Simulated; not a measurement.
# C4B4Tb2, LDA: a self-consistent calculation at fixed positions

Program: an electronic-structure code (development build), plane waves with its own PAW datasets. The cell is strained, with displaced atoms. It was generated, and needn't be a real material.

## Input

Lengths are in Å, energies in eV and positions fractional. Keys for the starting density, mixing and convergence are left out.

```yaml
crystal:
  lattice:
    - [5.407989, 0.024118, 0.017967]
    - [0.024118, 5.613985, 0.095906]
    - [0.012041, 0.064274, 3.679199]
  atoms:
    - { symbol: C, position: [0.162062, 0.663569, 0.500151] }
    - { symbol: C, position: [0.33546, 0.159789, 0.518864] }
    - { symbol: C, position: [0.836023, 0.337142, 0.496228] }
    - { symbol: C, position: [0.670779, 0.836544, 0.493912] }
    - { symbol: B, position: [0.360484, 0.869011, 0.495716] }
    - { symbol: B, position: [0.13842, 0.35401, 0.500604] }
    - { symbol: B, position: [0.623771, 0.145601, 0.495291] }
    - { symbol: B, position: [0.863497, 0.631028, 0.482596] }
    - { symbol: Tb, position: [0.994511, 0.996758, 0.998942] }
    - { symbol: Tb, position: [0.506516, 0.496562, 0.995581] }
kpoints:
  mp_grid: { grid: [4, 3, 5], shift: [0.0, 0.0, 0.0] }
magnetization:
  spin_polarized: false
scf:
  occupations: { method: fermi_dirac, width: 0.0407 }
  lower_state_search: "off"
hamiltonian:
  pseudopotentials: { kind: paw }
  xc: lda
basis:
  ecutwfc: 420
```

## Result

- Free energy: -21032.2102 eV per cell, -2103.2210 eV per atom (its zero depends on the PAW datasets)
- Energy extrapolated to zero smearing: -21031.9630 eV per cell
- Valence electrons: 66
- k-points at the start of the run: 31
- Spin: not polarised

Electrons near each atom are the smooth valence density's integral over a sphere (radii in Å: C 1.06, B 1.15, Tb 1.40). The spheres may overlap, only waves up to 11 Å⁻¹ are summed, and the values aren't ionic charges.

| Atom | Electrons |
|---|---|
| C 1 | 4.07 |
| C 2 | 4.27 |
| C 3 | 4.13 |
| C 4 | 4.06 |
| B 5 | 3.48 |
| B 6 | 3.52 |
| B 7 | 3.54 |
| B 8 | 3.60 |
| Tb 9 | 16.92 |
| Tb 10 | 16.92 |

Long-wave Fourier components of the smooth valence density, as its integral over the cell times exp(-iG·r), in electrons:

| h k l | d, Å | Re | Im |
|---|---|---|---|
| 0 1 0 | 5.611 | 0.06 | -0.24 |
| 1 0 0 | 5.408 | 0.06 | 1.12 |
| 1 1 0 | 3.911 | 21.2 | 0.41 |
| 1 -1 0 | 3.877 | 21.4 | -1.20 |
| 0 0 1 | 3.678 | 8.32 | 0.34 |
| 0 1 1 | 3.126 | 0.36 | 0.07 |
| 1 0 1 | 3.050 | 0.45 | 0.50 |
| 1 0 -1 | 3.032 | -0.53 | 1.35 |
| 0 1 -1 | 3.028 | -0.43 | 0.18 |
| 0 2 0 | 2.806 | 17.0 | 0.87 |
| 1 1 1 | 2.718 | 25.8 | 0.72 |
| 2 0 0 | 2.704 | 16.5 | -0.07 |
| 1 -1 -1 | 2.694 | 25.2 | -0.70 |
| 1 -1 1 | 2.643 | 25.0 | 0.36 |

This state isn't known to be the ground state.
